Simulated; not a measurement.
# Mg3Au3Na3, r2SCAN: a self-consistent calculation at fixed positions

Program: an electronic-structure code (development build), plane waves with its own PAW datasets. The cell is a known structure type with other elements put in, then strained and with its atoms displaced. It was generated, and needn't be a real material.

## Input

Lengths are in Å, energies in eV and positions fractional. Keys for the starting density, mixing and convergence are left out.

```yaml
crystal:
  lattice:
    - [3.533667, 6.280001, -0.139615]
    - [-3.508469, 6.265453, 0.012834]
    - [-0.083191, -0.039943, 4.058667]
  atoms:
    - { symbol: Mg, position: [0.738515, 0.287043, 0.558295] }
    - { symbol: Mg, position: [0.230378, 0.000247, 0.451272] }
    - { symbol: Mg, position: [0.963742, 0.825977, 0.471005] }
    - { symbol: Au, position: [0.97091, 0.017369, 0.002967] }
    - { symbol: Au, position: [0.322148, 0.305213, 0.555624] }
    - { symbol: Au, position: [0.735086, 0.681949, 0.525875] }
    - { symbol: Na, position: [0.398373, 0.586602, 0.027611] }
    - { symbol: Na, position: [0.560506, 0.010788, 0.03245] }
    - { symbol: Na, position: [0.998623, 0.462221, 0.985597] }
kpoints:
  mp_grid: { grid: [3, 3, 5], shift: [0.5, 0.5, 0.5] }
magnetization:
  spin_polarized: false
scf:
  occupations: { method: fermi_dirac }
  lower_state_search: "off"
hamiltonian:
  pseudopotentials: { kind: paw }
  xc: r2scan
basis:
  ecutwfc: 500
```

## Result

- Free energy: -49736.8516 eV per cell, -5526.3168 eV per atom (its zero depends on the PAW datasets)
- Energy extrapolated to zero smearing: -49736.8158 eV per cell
- Valence electrons: 114
- k-points at the start of the run: 23
- Spin: not polarised

Electrons near each atom are the smooth valence density's integral over a sphere (radii in Å: Mg 1.40, Au 1.40, Na 1.40). The spheres may overlap, only waves up to 11 Å⁻¹ are summed, and the values aren't ionic charges.

| Atom | Electrons |
|---|---|
| Mg 1 | 9.05 |
| Mg 2 | 9.08 |
| Mg 3 | 9.49 |
| Au 4 | 18.12 |
| Au 5 | 17.90 |
| Au 6 | 17.98 |
| Na 7 | 8.34 |
| Na 8 | 8.49 |
| Na 9 | 8.56 |

Long-wave Fourier components of the smooth valence density, as its integral over the cell times exp(-iG·r), in electrons:

| h k l | d, Å | Re | Im |
|---|---|---|---|
| 1 1 0 | 6.272 | -4.63 | 5.68 |
| 1 0 0 | 6.147 | 10.9 | 5.02 |
| 0 1 0 | 6.128 | 8.29 | -1.38 |
| 0 0 1 | 4.055 | -14.5 | 3.96 |
| 2 1 0 | 3.600 | 19.7 | -1.89 |
| 1 2 0 | 3.589 | 22.7 | -2.33 |
| 1 -1 0 | 3.519 | 26.3 | -7.22 |
| 1 0 -1 | 3.460 | 9.86 | -1.17 |
| 1 1 -1 | 3.437 | 18.9 | 5.27 |
| 0 1 1 | 3.425 | 14.5 | -7.02 |
| 1 1 1 | 3.375 | 15.1 | -2.14 |
| 0 1 -1 | 3.341 | 0.78 | 7.18 |
| 1 0 1 | 3.315 | 3.78 | -3.71 |
| 2 2 0 | 3.136 | 28.3 | -1.26 |

This state isn't known to be the ground state.
